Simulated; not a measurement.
# Sc6Os2C8, PBE: a self-consistent calculation at fixed positions

Program: an electronic-structure code (development build), plane waves with its own PAW datasets. The cell is strained, with displaced atoms. It was generated, and needn't be a real material.

## Input

Lengths are in Å, energies in eV and positions fractional. Keys for the starting density, mixing and convergence are left out.

```yaml
crystal:
  lattice:
    - [0.017649, 4.514642, 0.003173]
    - [6.439048, -2.232149, 0.017696]
    - [1.723715, 0.00226, -6.509186]
  atoms:
    - { symbol: Sc, position: [0.525371, 0.007134, 0.987894] }
    - { symbol: Sc, position: [0.483351, 0.978649, 0.492827] }
    - { symbol: Sc, position: [0.176167, 0.389224, 0.907317] }
    - { symbol: Sc, position: [0.815025, 0.593103, 0.113371] }
    - { symbol: Sc, position: [0.150137, 0.384485, 0.385989] }
    - { symbol: Sc, position: [0.785239, 0.627883, 0.610413] }
    - { symbol: Os, position: [0.005906, 0.977519, 0.74911] }
    - { symbol: Os, position: [0.010165, 0.996254, 0.269687] }
    - { symbol: C, position: [0.828694, 0.27597, 0.687499] }
    - { symbol: C, position: [0.575576, 0.765539, 0.317103] }
    - { symbol: C, position: [0.197983, 0.751535, 0.323611] }
    - { symbol: C, position: [0.497864, 0.250683, 0.686435] }
    - { symbol: C, position: [0.526866, 0.736254, 0.818189] }
    - { symbol: C, position: [0.748614, 0.240241, 0.173498] }
    - { symbol: C, position: [0.456684, 0.252743, 0.200682] }
    - { symbol: C, position: [0.203439, 0.708184, 0.812465] }
kpoints:
  mp_grid: { grid: [4, 3, 3], shift: [0.5, 0.0, 0.0] }
magnetization:
  spin_polarized: false
scf:
  occupations: { method: fermi_dirac }
  lower_state_search: "off"
hamiltonian:
  pseudopotentials: { kind: paw }
  xc: pbe
basis:
  ecutwfc: 420
```

## Result

- Free energy: -37595.5995 eV per cell, -2349.7250 eV per atom (its zero depends on the PAW datasets)
- Energy extrapolated to zero smearing: -37595.5127 eV per cell
- Valence electrons: 130
- k-points at the start of the run: 18
- Spin: not polarised

Electrons near each atom are the smooth valence density's integral over a sphere (radii in Å: Sc 1.40, Os 1.40, C 1.06). The spheres may overlap, only waves up to 11 Å⁻¹ are summed, and the values aren't ionic charges.

| Atom | Electrons |
|---|---|
| Sc 1 | 9.93 |
| Sc 2 | 10.14 |
| Sc 3 | 10.00 |
| Sc 4 | 9.86 |
| Sc 5 | 9.78 |
| Sc 6 | 10.01 |
| Os 7 | 14.94 |
| Os 8 | 15.26 |
| C 9 | 4.08 |
| C 10 | 3.95 |
| C 11 | 3.93 |
| C 12 | 3.99 |
| C 13 | 4.20 |
| C 14 | 4.30 |
| C 15 | 4.28 |
| C 16 | 4.21 |

Long-wave Fourier components of the smooth valence density, as its integral over the cell times exp(-iG·r), in electrons:

| h k l | d, Å | Re | Im |
|---|---|---|---|
| 0 0 1 | 6.514 | -1.42 | -0.61 |
| 0 1 0 | 6.238 | 16.4 | 2.76 |
| 0 1 1 | 5.212 | -6.57 | -3.72 |
| 1 0 0 | 4.256 | 12.8 | 1.76 |
| 1 -1 0 | 4.234 | 6.99 | -0.91 |
| 0 1 -1 | 4.025 | -0.41 | -2.77 |
| 1 0 1 | 3.710 | -1.82 | -0.43 |
| 1 -1 -1 | 3.701 | -2.18 | 0.20 |
| 1 0 -1 | 3.432 | -0.77 | 1.56 |
| 1 -1 1 | 3.417 | -3.10 | 1.61 |
| 0 0 2 | 3.257 | -13.9 | 3.99 |
| 0 1 2 | 3.244 | -7.31 | 2.76 |
| 0 2 1 | 3.140 | 1.67 | -4.17 |
| 0 2 0 | 3.119 | 16.7 | 4.05 |

This state isn't known to be the ground state.
